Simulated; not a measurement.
# TiSe, PBEsol +U: a self-consistent calculation at fixed positions

Program: an electronic-structure code (development build), plane waves with its own PAW datasets. The cell is a known structure type with other elements put in, at an estimated volume. It was generated, and needn't be a real material.

## Input

Lengths are in Å, energies in eV and positions fractional. Keys for the starting density, mixing and convergence are left out.

```yaml
crystal:
  lattice:
    - [0.0, 2.75209052, 2.75209052]
    - [2.75209052, 0.0, 2.75209052]
    - [2.75209052, 2.75209052, 0.0]
  atoms:
    - { symbol: Ti, position: [0.0, 0.0, 0.0], spin: 2.0 }
    - { symbol: Se, position: [0.5, 0.5, 0.5] }
kpoints:
  mp_grid: { grid: [6, 6, 6], shift: [0.0, 0.0, 0.0] }
magnetization:
  spin_polarized: true
scf:
  occupations: { method: fermi_dirac }
hamiltonian:
  pseudopotentials: { kind: paw }
  xc: pbesol
  hubbard:
    projectors: all-electron-ortho-atomic
    sites: [{ species: Ti, l: d, u_eff: 6.46 }]
basis:
  ecutwfc: 420
```

## Result

- Free energy: -7896.8328 eV per cell, -3948.4164 eV per atom (its zero depends on the PAW datasets)
- Energy extrapolated to zero smearing: -7896.8328 eV per cell
- Valence electrons: 28
- k-points at the start of the run: 112 (the crystal's symmetry wasn't imposed)
- Spin: collinear
- Total spin moment of the cell: about 2.0 μB

Electrons near each atom are the smooth valence density's integral over a sphere (radii in Å: Ti 1.40, Se 1.40). The spheres may overlap, only waves up to 11 Å⁻¹ are summed, and the values aren't ionic charges. The spin moments are the program's own, from other spheres that don't overlap.

| Atom | Electrons | Spin moment, μB |
|---|---|---|
| Ti 1 | 10.59 | 1.66 |
| Se 2 | 15.29 | -0.02 |

Eigenvalues of the Hubbard occupation matrices (spin up; spin down):

- Ti 1 3d: 0.04 0.13 0.13 0.99 0.99; 0.02 0.02 0.03 0.11 0.11

Long-wave Fourier components of the smooth valence density, as the integral over the cell of the density times exp(-iG·r), in electrons:

| h k l | d, Å | Re | Im |
|---|---|---|---|
| 0 0 1 | 3.178 | -3.79 | 0.00 |
| 0 1 0 | 3.178 | -3.73 | 0.00 |
| 1 0 0 | 3.178 | -3.79 | 0.00 |
| 1 1 1 | 3.178 | -3.79 | 0.00 |
| 0 1 1 | 2.752 | 17.1 | 0.00 |
| 1 0 1 | 2.752 | 17.1 | 0.00 |
| 1 1 0 | 2.752 | 17.1 | 0.00 |
| 0 1 -1 | 1.946 | 12.4 | 0.00 |
| 1 0 -1 | 1.946 | 12.2 | 0.00 |
| 1 1 2 | 1.946 | 12.2 | 0.00 |
| 1 2 1 | 1.946 | 12.4 | 0.00 |
| 1 -1 0 | 1.946 | 12.4 | 0.00 |
| 2 1 1 | 1.946 | 12.2 | 0.00 |
| 0 1 2 | 1.660 | -2.71 | 0.00 |

This state isn't known to be the ground state.
